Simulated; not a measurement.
# K4Ni2O4, r2SCAN: a self-consistent calculation at fixed positions

Program: an electronic-structure code (development build), plane waves with its own PAW datasets. The cell matches entry 1530497 of the Crystallography Open Database, at 0.961 times its volume per atom.

## Input

Lengths are in Å, energies in eV and positions fractional. Keys for the starting density, mixing and convergence are left out.

```yaml
crystal:
  lattice:
    - [0.0, 3.9004491, 0.0]
    - [1.95022455, -1.95022455, 6.33418409]
    - [-3.9004491, 0.0, 12.66836818]
  atoms:
    - { symbol: K, position: [0.3287, 0.6574, 0.3287] }
    - { symbol: K, position: [0.8287, 0.6574, 0.8287] }
    - { symbol: K, position: [0.1713, 0.3426, 0.1713] }
    - { symbol: K, position: [0.6713, 0.3426, 0.6713] }
    - { symbol: Ni, position: [0.0, 0.0, 0.0] }
    - { symbol: Ni, position: [0.5, 0.0, 0.5] }
    - { symbol: O, position: [0.4343, 0.8686, 0.4343] }
    - { symbol: O, position: [0.9343, 0.8686, 0.9343] }
    - { symbol: O, position: [0.0657, 0.1314, 0.0657] }
    - { symbol: O, position: [0.5657, 0.1314, 0.5657] }
kpoints:
  mp_grid: { grid: [5, 5, 3], shift: [0.0, 0.5, 0.5] }
magnetization:
  spin_polarized: true
scf:
  occupations: { method: fermi_dirac, width: 0.029 }
hamiltonian:
  pseudopotentials: { kind: paw }
  xc: r2scan
basis:
  ecutwfc: 500
```

## Result

- Free energy: -20137.7373 eV per cell, -2013.7737 eV per atom (its zero depends on the PAW datasets)
- Energy extrapolated to zero smearing: -20137.7373 eV per cell
- Valence electrons: 96
- k-points at the start of the run: 38 (the crystal's symmetry wasn't imposed)
- Spin: collinear
- Total spin moment of the cell: about 0.0 μB

Electrons near each atom are the smooth valence density's integral over a sphere (radii in Å: K 1.40, Ni 1.38, O 0.95). The spheres may overlap, only waves up to 11 Å⁻¹ are summed, and the values aren't ionic charges. The spin moments are the program's own, from other spheres that don't overlap.

| Atom | Electrons | Spin moment, μB |
|---|---|---|
| K 1 | 7.87 | 0.00 |
| K 2 | 7.87 | 0.00 |
| K 3 | 7.87 | 0.00 |
| K 4 | 7.87 | 0.00 |
| Ni 5 | 18.84 | -1.28 |
| Ni 6 | 18.84 | 1.28 |
| O 7 | 5.71 | 0.29 |
| O 8 | 5.71 | -0.29 |
| O 9 | 5.71 | -0.29 |
| O 10 | 5.71 | 0.29 |

Long-wave Fourier components of the smooth valence density, as its integral over the cell times exp(-iG·r), in electrons:

| h k l | d, Å | Re | Im |
|---|---|---|---|
| 0 1 2 | 6.334 | 19.5 | 0.00 |
| 0 1 0 | 3.728 | 30.1 | 0.00 |
| 0 0 2 | 3.728 | 30.1 | 0.00 |
| 1 0 1 | 3.728 | 30.1 | 0.00 |
| 1 -1 -1 | 3.728 | 30.1 | 0.00 |
| 0 2 4 | 3.167 | -5.61 | 0.00 |
| 0 2 2 | 2.865 | 31.6 | 0.00 |
| 1 1 3 | 2.865 | 31.6 | 0.00 |
| 1 -2 -3 | 2.865 | 31.6 | 0.00 |
| 0 1 4 | 2.865 | 31.6 | 0.00 |
| 1 0 -1 | 2.758 | 61.4 | 0.00 |
| 1 -1 1 | 2.758 | 61.4 | 0.00 |
| 1 1 1 | 2.529 | 16.3 | 0.00 |
| 1 -2 -1 | 2.529 | 16.3 | 0.00 |

This state isn't known to be the ground state.
